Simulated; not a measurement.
# F2S2Er, PBE: a self-consistent calculation at fixed positions

Program: an electronic-structure code (development build), plane waves with its own PAW datasets. The cell is a crystal's, with a point defect. It was generated, and needn't be a real material.

## Input

Lengths are in Å, energies in eV and positions fractional. Keys for the starting density, mixing and convergence are left out.

```yaml
crystal:
  lattice:
    - [3.818242, -0.032875, -0.079835]
    - [-0.032875, 3.757387, 0.01377]
    - [-0.145203, 0.025045, 7.178825]
  atoms:
    - { symbol: F, position: [0.744362, 0.244392, 0.004824] }
    - { symbol: F, position: [0.246015, 0.749815, 0.997444] }
    - { symbol: S, position: [0.257907, 0.265873, 0.642612] }
    - { symbol: S, position: [0.757475, 0.762078, 0.354742] }
    - { symbol: Er, position: [0.251438, 0.247498, 0.228539] }
kpoints:
  mp_grid: { grid: [5, 5, 3], shift: [0.0, 0.0, 0.5] }
magnetization:
  spin_polarized: false
scf:
  occupations: { method: fermi_dirac }
  lower_state_search: "off"
hamiltonian:
  pseudopotentials: { kind: paw }
  xc: pbe
basis:
  ecutwfc: 420
```

## Result

- Free energy: -15507.1166 eV per cell, -3101.4233 eV per atom (its zero depends on the PAW datasets)
- Energy extrapolated to zero smearing: -15506.7751 eV per cell
- Valence electrons: 48
- k-points at the start of the run: 38
- Spin: not polarised

Electrons near each atom are the smooth valence density's integral over a sphere (radii in Å: F 0.96, S 1.32, Er 1.40). The spheres may overlap, only waves up to 11 Å⁻¹ are summed, and the values aren't ionic charges.

| Atom | Electrons |
|---|---|
| F 1 | 6.57 |
| F 2 | 6.57 |
| S 3 | 4.68 |
| S 4 | 5.11 |
| Er 5 | 19.80 |

Long-wave Fourier components of the smooth valence density, as its integral over the cell times exp(-iG·r), in electrons:

| h k l | d, Å | Re | Im |
|---|---|---|---|
| 0 0 1 | 7.174 | 9.93 | -19.9 |
| 1 0 0 | 3.815 | -0.21 | -16.3 |
| 0 1 0 | 3.757 | 0.40 | -16.1 |
| 0 0 2 | 3.587 | -4.99 | -4.16 |
| 1 0 -1 | 3.427 | 10.3 | -1.94 |
| 0 1 1 | 3.337 | -10.6 | -2.63 |
| 0 1 -1 | 3.319 | 11.2 | -1.30 |
| 1 0 1 | 3.313 | -10.4 | -2.03 |
| 1 -1 0 | 2.700 | 7.27 | -0.29 |
| 1 0 -2 | 2.669 | 6.95 | 12.5 |
| 1 1 0 | 2.654 | -7.04 | 0.93 |
| 0 1 2 | 2.603 | -7.61 | 12.7 |
| 0 1 -2 | 2.586 | 7.45 | 12.2 |
| 1 0 2 | 2.562 | -6.45 | 12.5 |

This state isn't known to be the ground state.
